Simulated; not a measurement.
# F6CrHg, r2SCAN: a self-consistent calculation at fixed positions

Program: an electronic-structure code (development build), plane waves with its own PAW datasets. The cell is strained, with displaced atoms. It was generated, and needn't be a real material.

## Input

Lengths are in Å, energies in eV and positions fractional. Keys for the starting density, mixing and convergence are left out.

```yaml
crystal:
  lattice:
    - [5.036003, -0.005075, -0.025081]
    - [-2.522397, 4.547559, -0.105514]
    - [-0.020327, -3.156413, 4.956482]
  atoms:
    - { symbol: F, position: [0.21891, 0.843429, 0.783359] }
    - { symbol: F, position: [0.938817, 0.164152, 0.778743] }
    - { symbol: F, position: [0.621685, 0.560119, 0.794241] }
    - { symbol: F, position: [0.759013, 0.144552, 0.217053] }
    - { symbol: F, position: [0.061094, 0.826492, 0.218593] }
    - { symbol: F, position: [0.381739, 0.453544, 0.206786] }
    - { symbol: Cr, position: [0.987459, 0.996657, 0.001454] }
    - { symbol: Hg, position: [0.504475, 0.989822, 0.489943] }
kpoints:
  mp_grid: { grid: [4, 5, 4], shift: [0.5, 0.5, 0.0] }
magnetization:
  spin_polarized: true
scf:
  occupations: { method: gaussian, width: 0.1829 }
hamiltonian:
  pseudopotentials: { kind: paw }
  xc: r2scan
basis:
  ecutwfc: 500
```

## Result

- Free energy: -22069.6817 eV per cell, -2758.7102 eV per atom (its zero depends on the PAW datasets)
- Energy extrapolated to zero smearing: -22069.6810 eV per cell
- Valence electrons: 76
- k-points at the start of the run: 40
- Spin: collinear
- Total spin moment of the cell: about 2.0 μB

Electrons near each atom are the smooth valence density's integral over a sphere (radii in Å: F 0.96, Cr 1.40, Hg 1.40). The spheres may overlap, only waves up to 11 Å⁻¹ are summed, and the values aren't ionic charges. The spin moments are the program's own, from other spheres that don't overlap.

| Atom | Electrons | Spin moment, μB |
|---|---|---|
| F 1 | 6.69 | -0.02 |
| F 2 | 6.69 | 0.02 |
| F 3 | 6.72 | -0.01 |
| F 4 | 6.71 | -0.01 |
| F 5 | 6.69 | 0.01 |
| F 6 | 6.71 | -0.02 |
| Cr 7 | 14.28 | 1.67 |
| Hg 8 | 18.32 | -0.01 |

Long-wave Fourier components of the smooth valence density, as its integral over the cell times exp(-iG·r), in electrons:

| h k l | d, Å | Re | Im |
|---|---|---|---|
| 0 0 1 | 4.873 | 3.74 | -1.12 |
| 0 1 -1 | 4.401 | -2.11 | 0.51 |
| 1 -1 0 | 4.201 | -0.68 | 2.03 |
| 1 0 0 | 4.174 | -0.46 | 1.45 |
| 1 0 -1 | 3.827 | 25.5 | -1.35 |
| 1 -1 1 | 3.803 | 27.1 | 0.71 |
| 0 1 0 | 3.770 | 26.2 | 2.09 |
| 0 1 -2 | 2.922 | 20.9 | -1.00 |
| 1 -1 -1 | 2.791 | 20.6 | -1.95 |
| 1 0 1 | 2.766 | 19.7 | 1.84 |
| 1 -2 1 | 2.597 | 4.41 | -0.63 |
| 1 1 -1 | 2.592 | 4.37 | 0.57 |
| 2 -1 0 | 2.518 | 4.80 | -0.95 |
| 1 0 -2 | 2.474 | -4.97 | 2.09 |

This state isn't known to be the ground state.
